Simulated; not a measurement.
# Ca4B4Mg4, r2SCAN: a self-consistent calculation at fixed positions

Program: an electronic-structure code (development build), plane waves with its own PAW datasets. The cell is a known structure type with other elements put in, at an estimated volume. It was generated, and needn't be a real material.

## Input

Lengths are in Å, energies in eV and positions fractional. Keys for the starting density, mixing and convergence are left out.

```yaml
crystal:
  lattice:
    - [7.067244, 0.0, 0.0]
    - [0.0, 4.188489, 0.0]
    - [0.0, 0.0, 7.875499]
  atoms:
    - { symbol: Ca, position: [0.01955, 0.25, 0.68067] }
    - { symbol: Ca, position: [0.48045, 0.75, 0.18067] }
    - { symbol: Ca, position: [0.51955, 0.25, 0.81933] }
    - { symbol: Ca, position: [0.98045, 0.75, 0.31933] }
    - { symbol: B, position: [0.27059, 0.25, 0.3856] }
    - { symbol: B, position: [0.22941, 0.75, 0.8856] }
    - { symbol: B, position: [0.77059, 0.25, 0.1144] }
    - { symbol: B, position: [0.72941, 0.75, 0.6144] }
    - { symbol: Mg, position: [0.14414, 0.25, 0.06382] }
    - { symbol: Mg, position: [0.35586, 0.75, 0.56382] }
    - { symbol: Mg, position: [0.64414, 0.25, 0.43618] }
    - { symbol: Mg, position: [0.85586, 0.75, 0.93618] }
kpoints:
  mp_grid: { grid: [3, 4, 3], shift: [0.5, 0.5, 0.5] }
magnetization:
  spin_polarized: false
scf:
  occupations: { method: fermi_dirac, width: 0.0156 }
  lower_state_search: "off"
hamiltonian:
  pseudopotentials: { kind: paw }
  xc: r2scan
basis:
  ecutwfc: 500
```

## Result

- Free energy: -15615.1794 eV per cell, -1301.2650 eV per atom (its zero depends on the PAW datasets)
- Energy extrapolated to zero smearing: -15615.1725 eV per cell
- Valence electrons: 92
- k-points at the start of the run: 8
- Spin: not polarised

Electrons near each atom are the smooth valence density's integral over a sphere (radii in Å: Ca 1.40, B 1.15, Mg 1.40). The spheres may overlap, only waves up to 11 Å⁻¹ are summed, and the values aren't ionic charges.

| Atom | Electrons |
|---|---|
| Ca 1 | 8.46 |
| Ca 2 | 8.46 |
| Ca 3 | 8.46 |
| Ca 4 | 8.46 |
| B 5 | 2.36 |
| B 6 | 2.36 |
| B 7 | 2.36 |
| B 8 | 2.36 |
| Mg 9 | 9.01 |
| Mg 10 | 9.01 |
| Mg 11 | 9.01 |
| Mg 12 | 9.01 |

Long-wave Fourier components of the smooth valence density, as its integral over the cell times exp(-iG·r), in electrons:

| h k l | d, Å | Re | Im |
|---|---|---|---|
| 1 0 1 | 5.260 | 7.41 | 0.00 |
| 1 0 -1 | 5.260 | 7.41 | 0.00 |
| 0 0 2 | 3.938 | 5.55 | 0.00 |
| 0 1 1 | 3.698 | 6.57 | 0.00 |
| 0 1 -1 | 3.698 | -6.57 | 0.00 |
| 2 0 0 | 3.534 | 10.4 | 0.00 |
| 1 0 2 | 3.440 | -12.5 | 0.00 |
| 1 0 -2 | 3.440 | 12.5 | 0.00 |
| 1 1 1 | 3.277 | -15.3 | 0.00 |
| 1 1 -1 | 3.277 | -15.3 | 0.00 |
| 1 -1 1 | 3.277 | 15.3 | 0.00 |
| 1 -1 -1 | 3.277 | 15.3 | 0.00 |
| 2 0 1 | 3.224 | -4.72 | 0.00 |
| 2 0 -1 | 3.224 | 4.72 | 0.00 |

This state isn't known to be the ground state.
